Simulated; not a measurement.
# Se12Al8, a composed functional: a self-consistent calculation at fixed positions

Program: an electronic-structure code (development build), plane waves with its own PAW datasets. The cell is strained, with displaced atoms. It was generated, and needn't be a real material.

## Input

Lengths are in Å, energies in eV and positions fractional. Keys for the starting density, mixing and convergence are left out.

```yaml
crystal:
  lattice:
    - [1.992011, 3.273849, 6.09207]
    - [5.826168, -3.362501, -0.01026]
    - [3.830755, 6.807749, -6.288418]
  atoms:
    - { symbol: Se, position: [0.373657, 0.962003, 0.380603] }
    - { symbol: Se, position: [0.873997, 0.454018, 0.876175] }
    - { symbol: Se, position: [0.044311, 0.291342, 0.538329] }
    - { symbol: Se, position: [0.547863, 0.788423, 0.044851] }
    - { symbol: Se, position: [0.039777, 0.959638, 0.038803] }
    - { symbol: Se, position: [0.540292, 0.461073, 0.539256] }
    - { symbol: Se, position: [0.212389, 0.792067, 0.708857] }
    - { symbol: Se, position: [0.702239, 0.28745, 0.207474] }
    - { symbol: Se, position: [0.212472, 0.46443, 0.209159] }
    - { symbol: Se, position: [0.715448, 0.958794, 0.706868] }
    - { symbol: Se, position: [0.378886, 0.287857, 0.873256] }
    - { symbol: Se, position: [0.868495, 0.798572, 0.373113] }
    - { symbol: Al, position: [0.295519, 0.796577, 0.168991] }
    - { symbol: Al, position: [0.787546, 0.295071, 0.659705] }
    - { symbol: Al, position: [0.113341, 0.962115, 0.500162] }
    - { symbol: Al, position: [0.622716, 0.466297, 0.004912] }
    - { symbol: Al, position: [0.126461, 0.296127, 0.998628] }
    - { symbol: Al, position: [0.624901, 0.789885, 0.506114] }
    - { symbol: Al, position: [0.464294, 0.961739, 0.83536] }
    - { symbol: Al, position: [0.958964, 0.45422, 0.338126] }
kpoints:
  mp_grid: { grid: [3, 3, 2], shift: [0.5, 0.0, 0.0] }
magnetization:
  spin_polarized: false
scf:
  occupations: { method: fermi_dirac }
  lower_state_search: "off"
hamiltonian:
  pseudopotentials: { kind: paw }
  xc: { exchange: { rpbe: 0.42, b88: 0.58 }, correlation: lyp }
basis:
  ecutwfc: 420
```

## Result

- Free energy: -70079.6071 eV per cell, -3503.9804 eV per atom (its zero depends on the PAW datasets)
- Energy extrapolated to zero smearing: -70079.6071 eV per cell
- Valence electrons: 216
- k-points at the start of the run: 10
- Spin: not polarised

Electrons near each atom are the smooth valence density's integral over a sphere (radii in Å: Se 1.40, Al 1.40). The spheres may overlap, only waves up to 11 Å⁻¹ are summed, and the values aren't ionic charges.

| Atom | Electrons |
|---|---|
| Se 1 | 15.30 |
| Se 2 | 15.31 |
| Se 3 | 15.36 |
| Se 4 | 15.33 |
| Se 5 | 15.13 |
| Se 6 | 15.20 |
| Se 7 | 15.13 |
| Se 8 | 15.13 |
| Se 9 | 15.28 |
| Se 10 | 15.32 |
| Se 11 | 15.33 |
| Se 12 | 15.30 |
| Al 13 | 2.35 |
| Al 14 | 2.37 |
| Al 15 | 2.43 |
| Al 16 | 2.44 |
| Al 17 | 2.36 |
| Al 18 | 2.43 |
| Al 19 | 2.36 |
| Al 20 | 2.32 |

Long-wave Fourier components of the smooth valence density, as its integral over the cell times exp(-iG·r), in electrons:

| h k l | d, Å | Re | Im |
|---|---|---|---|
| 0 0 1 | 9.960 | -0.66 | -0.31 |
| 1 0 0 | 7.148 | -1.24 | 0.99 |
| 0 1 0 | 6.726 | 1.11 | -0.39 |
| 1 0 -1 | 6.156 | -0.12 | 0.14 |
| 0 1 -1 | 5.591 | -4.55 | -4.58 |
| 0 1 1 | 5.558 | -0.34 | 0.60 |
| 1 0 1 | 5.512 | -2.67 | -2.00 |
| 0 0 2 | 4.980 | 4.23 | 0.14 |
| 1 1 0 | 4.924 | 1.74 | -4.71 |
| 1 -1 0 | 4.874 | -0.74 | 0.68 |
| 1 1 -1 | 4.570 | -0.62 | 0.21 |
| 1 -1 -1 | 4.513 | -1.35 | -0.36 |
| 1 0 -2 | 4.329 | 0.24 | -0.76 |
| 1 1 1 | 4.272 | 1.88 | 0.78 |

This state isn't known to be the ground state.
